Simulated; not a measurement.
# TeSi6, PBE: a self-consistent calculation at fixed positions

Program: an electronic-structure code (development build), plane waves with its own PAW datasets. The system is an isolated atom, molecule or cluster in a periodic box.

## Input

Lengths are in Å, energies in eV and positions fractional. Keys for the starting density, mixing and convergence are left out.

```yaml
crystal:
  lattice:
    - [13.025316, 0.0, 0.0]
    - [0.0, 13.369814, 0.0]
    - [0.0, 0.0, 13.915375]
  atoms:
    - { symbol: Te, position: [0.497460554, 0.502759004, 0.498112015] }
    - { symbol: Si, position: [0.353086448, 0.656011482, 0.525739761] }
    - { symbol: Si, position: [0.619141329, 0.631393287, 0.372474594] }
    - { symbol: Si, position: [0.61638817, 0.575024313, 0.669497766] }
    - { symbol: Si, position: [0.396041946, 0.425171184, 0.330502234] }
    - { symbol: Si, position: [0.386922965, 0.372619508, 0.624055258] }
    - { symbol: Si, position: [0.646913552, 0.343988518, 0.478822759] }
kpoints:
  mp_grid: { grid: [1, 1, 1], shift: [0.0, 0.0, 0.0] }
magnetization:
  spin_polarized: false
scf:
  occupations: { method: gaussian, width: 0.04 }
  lower_state_search: "off"
hamiltonian:
  pseudopotentials: { kind: paw }
  xc: pbe
basis:
  ecutwfc: 420
```

## Result

- Free energy: -10774.3685 eV per cell, -1539.1955 eV per atom (its zero depends on the PAW datasets)
- Energy extrapolated to zero smearing: -10774.3307 eV per cell
- Valence electrons: 40
- k-points at the start of the run: 1
- Spin: not polarised

Electrons near each atom are the smooth valence density's integral over a sphere (radii in Å: Te 1.40, Si 1.40). The spheres may overlap, only waves up to 11 Å⁻¹ are summed, and the values aren't ionic charges.

| Atom | Electrons |
|---|---|
| Te 1 | 13.99 |
| Si 2 | 2.61 |
| Si 3 | 2.58 |
| Si 4 | 2.55 |
| Si 5 | 2.60 |
| Si 6 | 2.59 |
| Si 7 | 2.57 |

Long-wave Fourier components of the smooth valence density, as its integral over the cell times exp(-iG·r), in electrons:

| h k l | d, Å | Re | Im |
|---|---|---|---|
| 0 0 1 | 13.915 | -31.8 | -0.12 |
| 0 1 0 | 13.370 | -31.4 | 0.33 |
| 1 0 0 | 13.025 | -31.2 | 0.08 |
| 0 1 1 | 9.641 | 25.2 | -0.15 |
| 0 1 -1 | 9.641 | 25.2 | -0.40 |
| 1 0 1 | 9.509 | 25.6 | 0.34 |
| 1 0 -1 | 9.509 | 25.2 | -0.18 |
| 1 1 0 | 9.330 | 24.9 | -0.12 |
| 1 -1 0 | 9.330 | 26.3 | 0.14 |
| 1 1 1 | 7.749 | -21.6 | -0.09 |
| 1 1 -1 | 7.749 | -22.8 | 0.17 |
| 1 -1 1 | 7.749 | -19.3 | -0.66 |
| 1 -1 -1 | 7.749 | -20.8 | 0.04 |
| 0 0 2 | 6.958 | 16.8 | 0.12 |

This state isn't known to be the ground state.
